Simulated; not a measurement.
# Ca6, r2SCAN: a self-consistent calculation at fixed positions

Program: an electronic-structure code (development build), plane waves with its own PAW datasets. The cell is a known structure type with other elements put in, at an estimated volume. It was generated, and needn't be a real material.

## Input

Lengths are in Å, energies in eV and positions fractional. Keys for the starting density, mixing and convergence are left out.

```yaml
crystal:
  lattice:
    - [4.593362, 0.0, 0.0]
    - [-2.296681, 3.977973, 0.0]
    - [0.0, 0.0, 7.830974]
  atoms:
    - { symbol: Ca, position: [0.0, 0.0, 0.25] }
    - { symbol: Ca, position: [0.0, 0.0, 0.75] }
    - { symbol: Ca, position: [0.6667, 0.3333, 0.0] }
    - { symbol: Ca, position: [0.3333, 0.6667, 0.25] }
    - { symbol: Ca, position: [0.3334, 0.6667, 0.75] }
    - { symbol: Ca, position: [0.6667, 0.3333, 0.5] }
kpoints:
  mp_grid: { grid: [5, 5, 3], shift: [0.0, 0.0, 0.5] }
magnetization:
  spin_polarized: false
scf:
  occupations: { method: gaussian, width: 0.0165 }
  lower_state_search: "off"
hamiltonian:
  pseudopotentials: { kind: paw }
  xc: r2scan
basis:
  ecutwfc: 500
```

## Result

- Free energy: -10921.7617 eV per cell, -1820.2936 eV per atom (its zero depends on the PAW datasets)
- Energy extrapolated to zero smearing: -10921.7599 eV per cell
- Valence electrons: 60
- k-points at the start of the run: 26
- Spin: not polarised

Electrons near each atom are the smooth valence density's integral over a sphere (radii in Å: Ca 1.40). The spheres may overlap, only waves up to 11 Å⁻¹ are summed, and the values aren't ionic charges.

| Atom | Electrons |
|---|---|
| Ca 1 | 8.79 |
| Ca 2 | 8.79 |
| Ca 3 | 8.63 |
| Ca 4 | 8.79 |
| Ca 5 | 8.79 |
| Ca 6 | 8.63 |

Long-wave Fourier components of the smooth valence density, as its integral over the cell times exp(-iG·r), in electrons:

| h k l | d, Å | Re | Im |
|---|---|---|---|
| 0 1 0 | 3.978 | -0.02 | -0.04 |
| 1 0 0 | 3.978 | -0.02 | 0.04 |
| 1 -1 0 | 3.978 | -0.03 | -0.04 |
| 0 0 2 | 3.916 | -13.4 | 0.00 |
| 0 1 2 | 2.791 | -10.4 | -17.9 |
| 0 1 -2 | 2.791 | -10.4 | -17.9 |
| 1 0 2 | 2.791 | -10.3 | 17.9 |
| 1 0 -2 | 2.791 | -10.3 | 17.9 |
| 1 -1 2 | 2.791 | -10.4 | -17.9 |
| 1 -1 -2 | 2.791 | -10.4 | -17.9 |
| 1 1 0 | 2.297 | 26.0 | 0.00 |
| 1 -2 0 | 2.297 | 26.0 | 0.00 |
| 2 -1 0 | 2.297 | 26.0 | -0.01 |
| 0 2 0 | 1.989 | -0.09 | 0.14 |

This state isn't known to be the ground state.
